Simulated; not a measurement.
# O2Se2La2W2, PBE +U with spin-orbit coupling: a self-consistent calculation at fixed positions

Program: an electronic-structure code (development build), plane waves with its own PAW datasets. The cell is a known structure type with other elements put in, then strained and with its atoms displaced. It was generated, and needn't be a real material.

## Input

Lengths are in Å, energies in eV and positions fractional. Keys for the starting density, mixing and convergence are left out.

```yaml
crystal:
  lattice:
    - [4.098024, -0.015476, 0.05701]
    - [-0.015476, 4.059637, -0.053022]
    - [0.121508, -0.11301, 8.865293]
  atoms:
    - { symbol: O, position: [0.2541, 0.742432, 0.997311] }
    - { symbol: O, position: [0.748742, 0.238248, 0.994994] }
    - { symbol: Se, position: [0.241655, 0.249788, 0.66475] }
    - { symbol: Se, position: [0.765203, 0.739525, 0.334392] }
    - { symbol: La, position: [0.241503, 0.243814, 0.145686] }
    - { symbol: La, position: [0.737001, 0.748474, 0.854248] }
    - { symbol: W, position: [0.242642, 0.751998, 0.497048], spin: 1, spin_axis: [0.0137, -0.01275, 0.99982] }
    - { symbol: W, position: [0.746441, 0.248716, 0.501615], spin: -1, spin_axis: [0.0137, -0.01275, 0.99982] }
kpoints:
  mp_grid: { grid: [5, 5, 2], shift: [0.0, 0.0, 0.0] }
magnetization:
  noncollinear: true
  spin_orbit: true
scf:
  occupations: { method: fermi_dirac }
hamiltonian:
  pseudopotentials: { kind: paw_fr }
  xc: pbe
  hubbard:
    projectors: all-electron-ortho-atomic
    sites: [{ species: W, l: d, u_eff: 1.59 }]
basis:
  ecutwfc: 420
```

## Result

- Free energy: -45406.5556 eV per cell, -5675.8195 eV per atom (its zero depends on the PAW datasets)
- Energy extrapolated to zero smearing: -45406.5006 eV per cell
- Valence electrons: 94
- k-points at the start of the run: 50
- Spin: spinor wavefunctions
- Total spin moment of the cell: about (0.0, 0.0, 0.0) μB

Electrons near each atom are the smooth valence density's integral over a sphere (radii in Å: O 0.95, Se 1.40, La 1.40, W 1.40). The spheres may overlap, only waves up to 11 Å⁻¹ are summed, and the values aren't ionic charges. The spin moments are the program's own, under a smooth weight round each atom that overlaps its neighbours', so an atom can show some of a neighbour's spin and they needn't add up to the total.

| Atom | Electrons | Spin moment (x, y, z), μB |
|---|---|---|
| O 1 | 5.68 | 0.00, 0.00, 0.00 |
| O 2 | 5.68 | 0.00, 0.00, 0.00 |
| Se 3 | 15.48 | 0.00, 0.00, 0.00 |
| Se 4 | 15.49 | 0.00, 0.00, 0.00 |
| La 5 | 8.25 | 0.00, 0.00, 0.00 |
| La 6 | 8.29 | 0.00, 0.00, 0.00 |
| W 7 | 12.70 | 0.06, -0.21, 0.01 |
| W 8 | 12.70 | -0.07, 0.21, -0.01 |

Eigenvalues of the Hubbard occupation matrices (spin and orbital together):

- W 7 5d: 0.38 0.40 0.41 0.45 0.45 0.58 0.63 0.65 0.71 0.73
- W 8 5d: 0.38 0.39 0.41 0.44 0.45 0.58 0.63 0.65 0.71 0.73

Long-wave Fourier components of the smooth valence density, as its integral over the cell times exp(-iG·r), in electrons:

| h k l | d, Å | Re | Im |
|---|---|---|---|
| 0 0 1 | 8.861 | -17.9 | 0.14 |
| 0 0 2 | 4.430 | 15.2 | 0.65 |
| 1 0 0 | 4.097 | 1.79 | -0.03 |
| 0 1 0 | 4.059 | -0.31 | -0.01 |
| 1 0 1 | 3.758 | 10.5 | -1.01 |
| 0 1 -1 | 3.726 | -12.2 | -0.41 |
| 1 0 -1 | 3.680 | -13.3 | 1.12 |
| 0 1 1 | 3.655 | 13.1 | 0.59 |
| 1 0 2 | 3.050 | -27.5 | -0.20 |
| 0 1 -2 | 3.032 | 27.9 | 0.73 |
| 1 0 -2 | 2.967 | 25.3 | 0.02 |
| 0 1 2 | 2.955 | -26.0 | -0.88 |
| 0 0 3 | 2.954 | 8.82 | 0.65 |
| 1 -1 0 | 2.893 | 5.73 | -0.75 |

This state isn't known to be the ground state.
